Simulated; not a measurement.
# Br2Li2O4H8, PBE: a self-consistent calculation at fixed positions

Program: an electronic-structure code (development build), plane waves with its own PAW datasets. The cell is strained, with displaced atoms. It was generated, and needn't be a real material.

## Input

Lengths are in Å, energies in eV and positions fractional. Keys for the starting density, mixing and convergence are left out.

```yaml
crystal:
  lattice:
    - [5.281102, -0.067466, 0.026889]
    - [2.562359, 5.778673, 0.032157]
    - [0.878018, 2.717001, 5.646873]
  atoms:
    - { symbol: Br, position: [0.259068, 0.119673, 0.232217] }
    - { symbol: Br, position: [0.743856, 0.877507, 0.762748] }
    - { symbol: Li, position: [0.301424, 0.378782, 0.487405] }
    - { symbol: Li, position: [0.695755, 0.620807, 0.513728] }
    - { symbol: O, position: [0.99176, 0.716875, 0.293675] }
    - { symbol: O, position: [0.019811, 0.279501, 0.70314] }
    - { symbol: O, position: [0.611624, 0.477587, 0.29289] }
    - { symbol: O, position: [0.386743, 0.518247, 0.712111] }
    - { symbol: H, position: [0.976722, 0.859973, 0.313281] }
    - { symbol: H, position: [0.021054, 0.139579, 0.68564] }
    - { symbol: H, position: [0.807586, 0.374588, 0.298291] }
    - { symbol: H, position: [0.187853, 0.629785, 0.694148] }
    - { symbol: H, position: [0.580741, 0.623291, 0.138302] }
    - { symbol: H, position: [0.417879, 0.374035, 0.862804] }
    - { symbol: H, position: [0.973024, 0.779374, 0.129229] }
    - { symbol: H, position: [0.031484, 0.215245, 0.877889] }
kpoints:
  mp_grid: { grid: [4, 4, 3], shift: [0.5, 0.5, 0.0] }
magnetization:
  spin_polarized: false
scf:
  occupations: { method: fermi_dirac }
  lower_state_search: "off"
hamiltonian:
  pseudopotentials: { kind: paw }
  xc: pbe
basis:
  ecutwfc: 420
```

## Result

- Free energy: -8380.8399 eV per cell, -523.8025 eV per atom (its zero depends on the PAW datasets)
- Energy extrapolated to zero smearing: -8380.8399 eV per cell
- Valence electrons: 52
- k-points at the start of the run: 24
- Spin: not polarised

Electrons near each atom are the smooth valence density's integral over a sphere (radii in Å: Br 1.40, Li 1.40, O 0.95, H 0.66). The spheres may overlap, only waves up to 11 Å⁻¹ are summed, and the values aren't ionic charges.

| Atom | Electrons |
|---|---|
| Br 1 | 6.11 |
| Br 2 | 6.11 |
| Li 3 | 3.22 |
| Li 4 | 3.10 |
| O 5 | 6.09 |
| O 6 | 6.04 |
| O 7 | 6.01 |
| O 8 | 6.02 |
| H 9 | 1.13 |
| H 10 | 1.13 |
| H 11 | 1.03 |
| H 12 | 0.98 |
| H 13 | 1.04 |
| H 14 | 1.09 |
| H 15 | 1.14 |
| H 16 | 0.98 |

Long-wave Fourier components of the smooth valence density, as its integral over the cell times exp(-iG·r), in electrons:

| h k l | d, Å | Re | Im |
|---|---|---|---|
| 0 0 1 | 5.633 | -8.81 | 0.02 |
| 0 1 0 | 5.223 | -9.77 | -0.09 |
| 0 1 1 | 5.105 | 10.3 | 0.06 |
| 1 0 0 | 4.849 | 2.53 | -0.46 |
| 1 1 0 | 4.492 | -1.23 | 0.23 |
| 1 1 1 | 4.267 | -2.50 | -0.32 |
| 1 0 -1 | 3.769 | -0.66 | -0.10 |
| 1 0 1 | 3.588 | 0.92 | -0.10 |
| 0 1 -1 | 3.195 | 1.37 | 0.01 |
| 0 1 2 | 3.114 | -0.56 | -0.47 |
| 1 2 1 | 3.079 | 1.96 | 0.10 |
| 1 -1 -1 | 3.059 | 17.9 | -0.70 |
| 1 1 -1 | 3.054 | 0.06 | 0.30 |
| 1 -1 0 | 3.032 | 13.6 | -0.10 |

This state isn't known to be the ground state.
